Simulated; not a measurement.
# PSn, PBE: a self-consistent calculation at fixed positions

Program: an electronic-structure code (development build), plane waves with its own PAW datasets. The cell is a known structure type with other elements put in, then strained and with its atoms displaced. It was generated, and needn't be a real material.

## Input

Lengths are in Å, energies in eV and positions fractional. Keys for the starting density, mixing and convergence are left out.

```yaml
crystal:
  lattice:
    - [-0.073166, 3.898613, -0.093603]
    - [3.93434, -0.073166, 0.042842]
    - [1.896854, 1.986425, -3.092828]
  atoms:
    - { symbol: P, position: [0.472806, 0.410919, 0.134081] }
    - { symbol: Sn, position: [0.0045, 0.985155, 0.950719] }
kpoints:
  mp_grid: { grid: [6, 5, 6], shift: [0.0, 0.0, 0.0] }
magnetization:
  spin_polarized: false
scf:
  occupations: { method: fermi_dirac }
  lower_state_search: "off"
hamiltonian:
  pseudopotentials: { kind: paw }
  xc: pbe
basis:
  ecutwfc: 420
```

## Result

- Free energy: -6779.7429 eV per cell, -3389.8715 eV per atom (its zero depends on the PAW datasets)
- Energy extrapolated to zero smearing: -6779.7287 eV per cell
- Valence electrons: 19
- k-points at the start of the run: 92
- Spin: not polarised

Electrons near each atom are the smooth valence density's integral over a sphere (radii in Å: P 1.39, Sn 1.40). The spheres may overlap, only waves up to 11 Å⁻¹ are summed, and the values aren't ionic charges.

| Atom | Electrons |
|---|---|
| P 1 | 4.46 |
| Sn 2 | 12.23 |

Long-wave Fourier components of the smooth valence density, as its integral over the cell times exp(-iG·r), in electrons:

| h k l | d, Å | Re | Im |
|---|---|---|---|
| 1 0 1 | 3.359 | 6.81 | 3.82 |
| 0 1 0 | 3.341 | 6.93 | -0.35 |
| 0 1 1 | 3.279 | 5.99 | 4.00 |
| 1 0 0 | 3.218 | 6.56 | -0.59 |
| 0 0 1 | 3.064 | 9.13 | 1.07 |
| 1 -1 0 | 2.818 | 9.04 | -1.52 |
| 1 1 1 | 2.717 | 8.30 | 2.54 |
| 1 -1 1 | 2.127 | 5.72 | 0.63 |
| 1 1 2 | 2.052 | 4.37 | 3.14 |
| 1 -1 -1 | 2.026 | 5.11 | -2.09 |
| 1 1 0 | 2.014 | 5.46 | 0.53 |
| 0 2 1 | 1.966 | 4.71 | 2.50 |
| 2 0 1 | 1.947 | 5.06 | 1.17 |
| 1 0 2 | 1.845 | 3.88 | 2.68 |

This state isn't known to be the ground state.
